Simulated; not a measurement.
# Li4Be3B4O12, r2SCAN: a self-consistent calculation at fixed positions

Program: an electronic-structure code (development build), plane waves with its own PAW datasets. The cell is a crystal's, with a point defect. It was generated, and needn't be a real material.

## Input

Lengths are in Å, energies in eV and positions fractional. Keys for the starting density, mixing and convergence are left out.

```yaml
crystal:
  lattice:
    - [2.85481, -1.282532, -5.273899]
    - [2.185168, 4.006404, -0.197982]
    - [4.040528, -2.821235, 5.325515]
  atoms:
    - { symbol: Li, position: [0.282307, 0.55827, 0.451759] }
    - { symbol: Li, position: [0.791459, 0.079694, 0.972927] }
    - { symbol: Li, position: [0.204761, 0.896148, 0.053483] }
    - { symbol: Li, position: [0.726194, 0.414031, 0.551164] }
    - { symbol: Be, position: [0.009644, 0.099836, 0.371792] }
    - { symbol: Be, position: [0.486048, 0.542019, 0.844224] }
    - { symbol: Be, position: [0.488328, 0.441915, 0.163149] }
    - { symbol: B, position: [0.385118, 0.086555, 0.677173] }
    - { symbol: B, position: [0.921483, 0.589732, 0.178732] }
    - { symbol: B, position: [0.10516, 0.450974, 0.837167] }
    - { symbol: B, position: [0.601412, 0.93948, 0.332415] }
    - { symbol: O, position: [0.441283, 0.359694, 0.671268] }
    - { symbol: O, position: [0.936204, 0.868498, 0.175847] }
    - { symbol: O, position: [0.03509, 0.14526, 0.85227] }
    - { symbol: O, position: [0.528458, 0.660531, 0.345976] }
    - { symbol: O, position: [0.046653, 0.389997, 0.289925] }
    - { symbol: O, position: [0.545815, 0.8842, 0.799477] }
    - { symbol: O, position: [0.449226, 0.102844, 0.196952] }
    - { symbol: O, position: [0.96569, 0.579844, 0.691976] }
    - { symbol: O, position: [0.297227, 0.540699, 0.949847] }
    - { symbol: O, position: [0.790966, 0.098742, 0.480376] }
    - { symbol: O, position: [0.20864, 0.968011, 0.539456] }
    - { symbol: O, position: [0.699457, 0.479363, 0.037259] }
kpoints:
  mp_grid: { grid: [3, 4, 3], shift: [0.0, 0.0, 0.5] }
magnetization:
  spin_polarized: false
scf:
  occupations: { method: fermi_dirac, width: 0.0828 }
  lower_state_search: "off"
hamiltonian:
  pseudopotentials: { kind: paw }
  xc: r2scan
basis:
  ecutwfc: 500
```

## Result

- Free energy: -8569.4376 eV per cell, -372.5842 eV per atom (its zero depends on the PAW datasets)
- Energy extrapolated to zero smearing: -8569.3177 eV per cell
- Valence electrons: 102
- k-points at the start of the run: 19
- Spin: not polarised

Electrons near each atom are the smooth valence density's integral over a sphere (radii in Å: Li 1.40, Be 1.31, B 1.15, O 0.95). The spheres may overlap, only waves up to 11 Å⁻¹ are summed, and the values aren't ionic charges.

| Atom | Electrons |
|---|---|
| Li 1 | 4.23 |
| Li 2 | 4.14 |
| Li 3 | 4.03 |
| Li 4 | 5.37 |
| Be 5 | 4.53 |
| Be 6 | 5.60 |
| Be 7 | 4.10 |
| B 8 | 5.37 |
| B 9 | 5.45 |
| B 10 | 5.57 |
| B 11 | 4.71 |
| O 12 | 6.12 |
| O 13 | 6.07 |
| O 14 | 5.61 |
| O 15 | 5.98 |
| O 16 | 6.04 |
| O 17 | 5.81 |
| O 18 | 5.94 |
| O 19 | 5.80 |
| O 20 | 6.14 |
| O 21 | 5.81 |
| O 22 | 5.95 |
| O 23 | 5.90 |

Long-wave Fourier components of the smooth valence density, as its integral over the cell times exp(-iG·r), in electrons:

| h k l | d, Å | Re | Im |
|---|---|---|---|
| 0 0 1 | 6.915 | 0.58 | -0.66 |
| 1 0 0 | 5.861 | -1.14 | -1.30 |
| 1 0 -1 | 5.273 | -4.62 | 1.94 |
| 0 1 0 | 4.537 | -2.19 | -2.40 |
| 0 1 -1 | 3.957 | -7.64 | 4.56 |
| 1 0 1 | 3.950 | 6.42 | -0.83 |
| 1 1 0 | 3.674 | 1.24 | -1.42 |
| 0 1 1 | 3.648 | -0.17 | -0.10 |
| 1 1 -1 | 3.644 | -0.08 | 1.17 |
| 1 -1 0 | 3.507 | 0.61 | 3.48 |
| 0 0 2 | 3.458 | -4.04 | -0.06 |
| 1 0 -2 | 3.438 | -1.09 | 2.36 |
| 1 -1 -1 | 3.265 | 3.66 | 0.82 |
| 2 0 -1 | 3.026 | 0.78 | 0.79 |

This state isn't known to be the ground state.
